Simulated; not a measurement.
# BaCoO3, a composed functional: a self-consistent calculation at fixed positions

Program: an electronic-structure code (development build), plane waves with its own PAW datasets. The cell is a known structure type with other elements put in, at an estimated volume. It was generated, and needn't be a real material.

## Input

Lengths are in Å, energies in eV and positions fractional. Keys for the starting density, mixing and convergence are left out.

```yaml
crystal:
  lattice:
    - [3.946925, 0.0, 0.0]
    - [0.0, 3.946925, 0.0]
    - [0.0, 0.0, 3.964884]
  atoms:
    - { symbol: Ba, position: [0.0, 0.0, 0.0] }
    - { symbol: Co, position: [0.5, 0.5, 0.5], spin: 3.0 }
    - { symbol: O, position: [0.5, 0.5, 0.0] }
    - { symbol: O, position: [0.5, 0.0, 0.5] }
    - { symbol: O, position: [0.0, 0.5, 0.5] }
kpoints:
  mp_grid: { grid: [3, 3, 3], shift: [0, 0, 0] }
magnetization:
  spin_polarized: true
scf:
  occupations: { method: fermi_dirac, width: 0.0324 }
hamiltonian:
  pseudopotentials: { kind: paw }
  xc:
    exchange: pbe
    correlation: pbe
    exx: [{ coeff: 0.212, omega: 0.45 }, { coeff: 0.035 }]
basis:
  ecutwfc: 420
```

## Result

The hybrid ran on the mesh above. Its free energy and density were then corrected to a 5×5×5 mesh, by adding the change that a PBE run showed between the two meshes.

- Free energy: -12780.0087 eV per cell, -2556.0017 eV per atom (its zero depends on the PAW datasets)
- Valence electrons: 45
- Spin: collinear
- Total spin moment of the cell: about 2.7 μB

Electrons near each atom are the smooth valence density's integral over a sphere (radii in Å: Ba 1.40, Co 1.39, O 0.95). The spheres may overlap, only waves up to 11 Å⁻¹ are summed, and the values aren't ionic charges. The spin moments are the program's own, from other spheres that don't overlap.

| Atom | Electrons | Spin moment, μB |
|---|---|---|
| Ba 1 | 7.43 | 0.01 |
| Co 2 | 16.99 | 2.53 |
| O 3 | 5.63 | 0.07 |
| O 4 | 5.64 | 0.08 |
| O 5 | 5.64 | 0.08 |

Long-wave Fourier components of the smooth valence density, as the integral over the cell of the density times exp(-iG·r), in electrons:

| h k l | d, Å | Re | Im |
|---|---|---|---|
| 0 0 1 | 3.965 | -13.7 | 0.00 |
| 0 1 0 | 3.947 | -13.7 | 0.00 |
| 1 0 0 | 3.947 | -13.7 | 0.00 |
| 0 1 1 | 2.797 | 10.5 | 0.00 |
| 0 1 -1 | 2.797 | 10.6 | 0.00 |
| 1 0 1 | 2.797 | 10.6 | 0.00 |
| 1 0 -1 | 2.797 | 10.5 | 0.00 |
| 1 1 0 | 2.791 | 10.5 | 0.00 |
| 1 -1 0 | 2.791 | 10.5 | 0.00 |
| 1 1 1 | 2.282 | 1.88 | 0.00 |
| 1 1 -1 | 2.282 | 1.88 | 0.00 |
| 1 -1 1 | 2.282 | 1.88 | 0.00 |
| 1 -1 -1 | 2.282 | 1.92 | 0.00 |
| 0 0 2 | 1.982 | 19.2 | 0.00 |

This state isn't known to be the ground state. The atoms' spin moments are those before the correction to the finer mesh. A hybrid can settle in a wrong state on a partly filled d or f shell, so these values are doubtful.
